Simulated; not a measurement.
# F6NaBiCs2O, PBE: a self-consistent calculation at fixed positions

Program: an electronic-structure code (development build), plane waves with its own PAW datasets. The cell is a crystal's, with a point defect. It was generated, and needn't be a real material.

## Input

Lengths are in Å, energies in eV and positions fractional. Keys for the starting density, mixing and convergence are left out.

```yaml
crystal:
  lattice:
    - [0.130107, 4.911507, 4.635357]
    - [4.76716, 0.101742, 4.663722]
    - [4.8914, 5.064111, -0.022498]
  atoms:
    - { symbol: F, position: [0.758025, 0.239638, 0.238958] }
    - { symbol: F, position: [0.24815, 0.754829, 0.237117] }
    - { symbol: F, position: [0.237, 0.764534, 0.759517] }
    - { symbol: F, position: [0.769045, 0.231852, 0.756061] }
    - { symbol: F, position: [0.243207, 0.231927, 0.763522] }
    - { symbol: F, position: [0.75398, 0.764138, 0.238967] }
    - { symbol: Na, position: [0.497103, 0.499499, 0.50004] }
    - { symbol: Bi, position: [0.014933, 0.988772, 0.996586] }
    - { symbol: Cs, position: [0.254906, 0.249461, 0.25166] }
    - { symbol: Cs, position: [0.748538, 0.754523, 0.739746] }
    - { symbol: O, position: [0.03851, 0.944779, 0.261432] }
kpoints:
  mp_grid: { grid: [4, 4, 3], shift: [0.0, 0.5, 0.5] }
magnetization:
  spin_polarized: false
scf:
  occupations: { method: fermi_dirac }
  lower_state_search: "off"
hamiltonian:
  pseudopotentials: { kind: paw }
  xc: pbe
basis:
  ecutwfc: 420
```

## Result

- Free energy: -30643.2721 eV per cell, -2785.7520 eV per atom (its zero depends on the PAW datasets)
- Energy extrapolated to zero smearing: -30643.2721 eV per cell
- Valence electrons: 90
- k-points at the start of the run: 24
- Spin: not polarised

Electrons near each atom are the smooth valence density's integral over a sphere (radii in Å: F 0.96, Na 1.40, Bi 1.40, Cs 1.40, O 0.95). The spheres may overlap, only waves up to 11 Å⁻¹ are summed, and the values aren't ionic charges.

| Atom | Electrons |
|---|---|
| F 1 | 6.68 |
| F 2 | 6.92 |
| F 3 | 6.69 |
| F 4 | 6.66 |
| F 5 | 6.69 |
| F 6 | 6.68 |
| Na 7 | 8.20 |
| Bi 8 | 13.23 |
| Cs 9 | 6.69 |
| Cs 10 | 6.70 |
| O 11 | 6.06 |

Long-wave Fourier components of the smooth valence density, as its integral over the cell times exp(-iG·r), in electrons:

| h k l | d, Å | Re | Im |
|---|---|---|---|
| 0 0 1 | 5.633 | 5.73 | -4.90 |
| 1 1 1 | 5.599 | 7.09 | -5.30 |
| 0 1 0 | 5.449 | 12.5 | 2.41 |
| 1 0 0 | 5.406 | 11.0 | -2.22 |
| 1 0 1 | 4.932 | 19.3 | -5.22 |
| 0 1 1 | 4.759 | 21.8 | -3.24 |
| 1 1 0 | 4.661 | 25.7 | 0.32 |
| 1 1 2 | 3.518 | 7.63 | 0.43 |
| 0 1 -1 | 3.405 | 10.1 | 3.71 |
| 2 1 1 | 3.369 | 10.7 | -4.61 |
| 1 -1 0 | 3.338 | 15.6 | -3.12 |
| 1 2 1 | 3.333 | 12.9 | -3.21 |
| 1 0 -1 | 3.327 | 11.8 | 2.20 |
| 1 0 2 | 3.001 | -2.27 | 1.03 |

This state isn't known to be the ground state.
